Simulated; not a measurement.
# Ag2Te4In, a composed functional: a self-consistent calculation at fixed positions

Program: an electronic-structure code (development build), plane waves with its own PAW datasets. The cell is a crystal's, with a point defect. It was generated, and needn't be a real material.

## Input

Lengths are in Å, energies in eV and positions fractional. Keys for the starting density, mixing and convergence are left out.

```yaml
crystal:
  lattice:
    - [-0.140129, 6.305402, 0.017889]
    - [6.429738, -0.140129, -0.031693]
    - [3.175247, 3.065454, -6.269072]
  atoms:
    - { symbol: Ag, position: [0.992949, 0.982994, 0.019847] }
    - { symbol: Ag, position: [0.740431, 0.235593, 0.499145] }
    - { symbol: Te, position: [0.361739, 0.366023, 0.75856] }
    - { symbol: Te, position: [0.623646, 0.12339, 0.235305] }
    - { symbol: Te, position: [0.872803, 0.875657, 0.732187] }
    - { symbol: Te, position: [0.128235, 0.60598, 0.255124] }
    - { symbol: In, position: [0.269723, 0.749765, 0.493031] }
kpoints:
  mp_grid: { grid: [3, 3, 3], shift: [0.5, 0.5, 0.5] }
magnetization:
  spin_polarized: false
scf:
  occupations: { method: fermi_dirac }
  lower_state_search: "off"
hamiltonian:
  pseudopotentials: { kind: paw }
  xc: { exchange: b88, correlation: pbe }
basis:
  ecutwfc: 420
```

## Result

- Free energy: -48839.4606 eV per cell, -6977.0658 eV per atom (its zero depends on the PAW datasets)
- Energy extrapolated to zero smearing: -48839.3426 eV per cell
- Valence electrons: 115
- k-points at the start of the run: 14
- Spin: not polarised

Electrons near each atom are the smooth valence density's integral over a sphere (radii in Å: Ag 1.40, Te 1.40, In 1.40). The spheres may overlap, only waves up to 11 Å⁻¹ are summed, and the values aren't ionic charges.

| Atom | Electrons |
|---|---|
| Ag 1 | 18.04 |
| Ag 2 | 18.06 |
| Te 3 | 14.06 |
| Te 4 | 14.12 |
| Te 5 | 14.03 |
| Te 6 | 14.07 |
| In 7 | 11.56 |

Long-wave Fourier components of the smooth valence density, as its integral over the cell times exp(-iG·r), in electrons:

| h k l | d, Å | Re | Im |
|---|---|---|---|
| 0 0 1 | 6.262 | -11.2 | -2.76 |
| 0 1 1 | 5.739 | 14.8 | 4.38 |
| 0 1 0 | 5.694 | 17.7 | -5.75 |
| 1 0 0 | 5.641 | 14.7 | 5.81 |
| 1 0 1 | 5.617 | 16.2 | -6.83 |
| 1 -1 0 | 4.601 | -9.67 | 3.05 |
| 1 1 1 | 4.403 | -9.36 | -1.58 |
| 1 -1 -1 | 3.727 | 35.1 | -45.0 |
| 1 -1 1 | 3.689 | 36.9 | 39.8 |
| 1 1 2 | 3.607 | 42.1 | -42.1 |
| 1 1 0 | 3.597 | 33.6 | 46.2 |
| 0 1 2 | 3.516 | 15.7 | -10.4 |
| 1 0 -1 | 3.489 | 13.4 | -4.25 |
| 0 1 -1 | 3.485 | 12.0 | 5.24 |

This state isn't known to be the ground state.
